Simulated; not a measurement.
# PaNa3F8, PBE: a self-consistent calculation at fixed positions

Program: an electronic-structure code (development build), plane waves with its own PAW datasets. The cell is a known structure type with other elements put in, then strained and with its atoms displaced. It was generated, and needn't be a real material.

## Input

Lengths are in Å, energies in eV and positions fractional. Keys for the starting density, mixing and convergence are left out.

```yaml
crystal:
  lattice:
    - [0.085546, 5.546726, 0.21361]
    - [5.702094, 0.085546, 0.093801]
    - [2.800319, 2.603209, -5.351158]
  atoms:
    - { symbol: Pa, position: [0.998411, 0.980043, 0.016601] }
    - { symbol: Na, position: [0.273634, 0.765028, 0.495688] }
    - { symbol: Na, position: [0.741855, 0.257396, 0.497451] }
    - { symbol: Na, position: [0.494841, 0.449939, 0.98733] }
    - { symbol: F, position: [0.381206, 0.384844, 0.757855] }
    - { symbol: F, position: [0.324063, 0.867386, 0.757283] }
    - { symbol: F, position: [0.88443, 0.923228, 0.74043] }
    - { symbol: F, position: [0.915586, 0.350068, 0.740721] }
    - { symbol: F, position: [0.660904, 0.131019, 0.233283] }
    - { symbol: F, position: [0.649012, 0.641457, 0.216646] }
    - { symbol: F, position: [0.081693, 0.636536, 0.237328] }
    - { symbol: F, position: [0.085458, 0.116317, 0.25741] }
kpoints:
  mp_grid: { grid: [4, 4, 4], shift: [0.0, 0.0, 0.5] }
magnetization:
  spin_polarized: false
scf:
  occupations: { method: fermi_dirac }
  lower_state_search: "off"
hamiltonian:
  pseudopotentials: { kind: paw }
  xc: pbe
basis:
  ecutwfc: 420
```

## Result

- Free energy: -24590.6049 eV per cell, -2049.2171 eV per atom (its zero depends on the PAW datasets)
- Energy extrapolated to zero smearing: -24590.6049 eV per cell
- Valence electrons: 96
- k-points at the start of the run: 32
- Spin: not polarised

Electrons near each atom are the smooth valence density's integral over a sphere (radii in Å: Pa 1.40, Na 1.40, F 0.96). The spheres may overlap, only waves up to 11 Å⁻¹ are summed, and the values aren't ionic charges.

| Atom | Electrons |
|---|---|
| Pa 1 | 9.65 |
| Na 2 | 8.32 |
| Na 3 | 8.36 |
| Na 4 | 8.44 |
| F 5 | 6.70 |
| F 6 | 6.70 |
| F 7 | 6.70 |
| F 8 | 6.69 |
| F 9 | 6.71 |
| F 10 | 6.69 |
| F 11 | 6.74 |
| F 12 | 6.71 |

Long-wave Fourier components of the smooth valence density, as its integral over the cell times exp(-iG·r), in electrons:

| h k l | d, Å | Re | Im |
|---|---|---|---|
| 0 0 1 | 5.490 | 3.02 | -0.28 |
| 0 1 0 | 5.124 | 3.67 | -2.35 |
| 1 0 0 | 5.100 | 5.78 | 1.57 |
| 0 1 1 | 4.993 | 2.24 | -1.10 |
| 1 0 1 | 4.796 | 6.66 | -2.22 |
| 1 1 1 | 4.027 | -1.21 | 8.63 |
| 1 -1 0 | 3.914 | 0.10 | -0.70 |
| 1 1 0 | 3.375 | 30.7 | 1.65 |
| 1 -1 -1 | 3.237 | 27.6 | -3.19 |
| 1 0 -1 | 3.166 | -7.98 | 2.46 |
| 1 -1 1 | 3.140 | 22.8 | -2.03 |
| 1 1 2 | 3.133 | 19.8 | 2.11 |
| 0 1 -1 | 3.125 | -5.36 | 0.41 |
| 0 1 2 | 3.036 | -1.69 | -1.08 |

This state isn't known to be the ground state.
